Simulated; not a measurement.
# Zn2Si2Sc2, PBE: a self-consistent calculation at fixed positions

Program: an electronic-structure code (development build), plane waves with its own PAW datasets. The cell is a known structure type with other elements put in, then strained and with its atoms displaced. It was generated, and needn't be a real material.

## Input

Lengths are in Å, energies in eV and positions fractional. Keys for the starting density, mixing and convergence are left out.

```yaml
crystal:
  lattice:
    - [2.027778, 3.537901, 0.117788]
    - [-1.907604, 3.468518, 0.014235]
    - [0.207395, 0.152661, 8.240864]
  atoms:
    - { symbol: Zn, position: [0.27767, 0.334139, 0.261045] }
    - { symbol: Zn, position: [0.686889, 0.652749, 0.757862] }
    - { symbol: Si, position: [0.364207, 0.305904, 0.72737] }
    - { symbol: Si, position: [0.656193, 0.730852, 0.283916] }
    - { symbol: Sc, position: [0.086738, 0.957942, 0.023324] }
    - { symbol: Sc, position: [0.938951, 0.069199, 0.515775] }
kpoints:
  mp_grid: { grid: [5, 5, 3], shift: [0.0, 0.5, 0.0] }
magnetization:
  spin_polarized: false
scf:
  occupations: { method: gaussian, width: 0.0257 }
  lower_state_search: "off"
hamiltonian:
  pseudopotentials: { kind: paw }
  xc: pbe
basis:
  ecutwfc: 420
```

## Result

- Free energy: -12182.5612 eV per cell, -2030.4269 eV per atom (its zero depends on the PAW datasets)
- Energy extrapolated to zero smearing: -12182.5600 eV per cell
- Valence electrons: 54
- k-points at the start of the run: 38
- Spin: not polarised

Electrons near each atom are the smooth valence density's integral over a sphere (radii in Å: Zn 1.40, Si 1.40, Sc 1.40). The spheres may overlap, only waves up to 11 Å⁻¹ are summed, and the values aren't ionic charges.

| Atom | Electrons |
|---|---|
| Zn 1 | 11.85 |
| Zn 2 | 11.71 |
| Si 3 | 3.55 |
| Si 4 | 3.70 |
| Sc 5 | 9.30 |
| Sc 6 | 9.50 |

Long-wave Fourier components of the smooth valence density, as its integral over the cell times exp(-iG·r), in electrons:

| h k l | d, Å | Re | Im |
|---|---|---|---|
| 0 0 1 | 8.229 | -1.51 | -0.41 |
| 0 0 2 | 4.114 | -8.03 | -1.27 |
| 1 1 0 | 3.500 | -0.04 | -3.78 |
| 1 0 0 | 3.477 | 5.45 | -1.42 |
| 0 1 0 | 3.379 | 2.52 | -1.45 |
| 1 0 1 | 3.277 | -15.8 | -7.41 |
| 1 1 1 | 3.263 | 11.0 | -0.15 |
| 1 1 -1 | 3.180 | -10.6 | -4.30 |
| 0 1 -1 | 3.155 | 12.1 | 6.50 |
| 1 0 -1 | 3.133 | 15.0 | -2.70 |
| 0 1 1 | 3.098 | -11.2 | 3.98 |
| 0 0 3 | 2.743 | 0.98 | -0.93 |
| 1 0 2 | 2.741 | 14.8 | -3.32 |
| 1 1 2 | 2.715 | 21.9 | -4.53 |

This state isn't known to be the ground state.
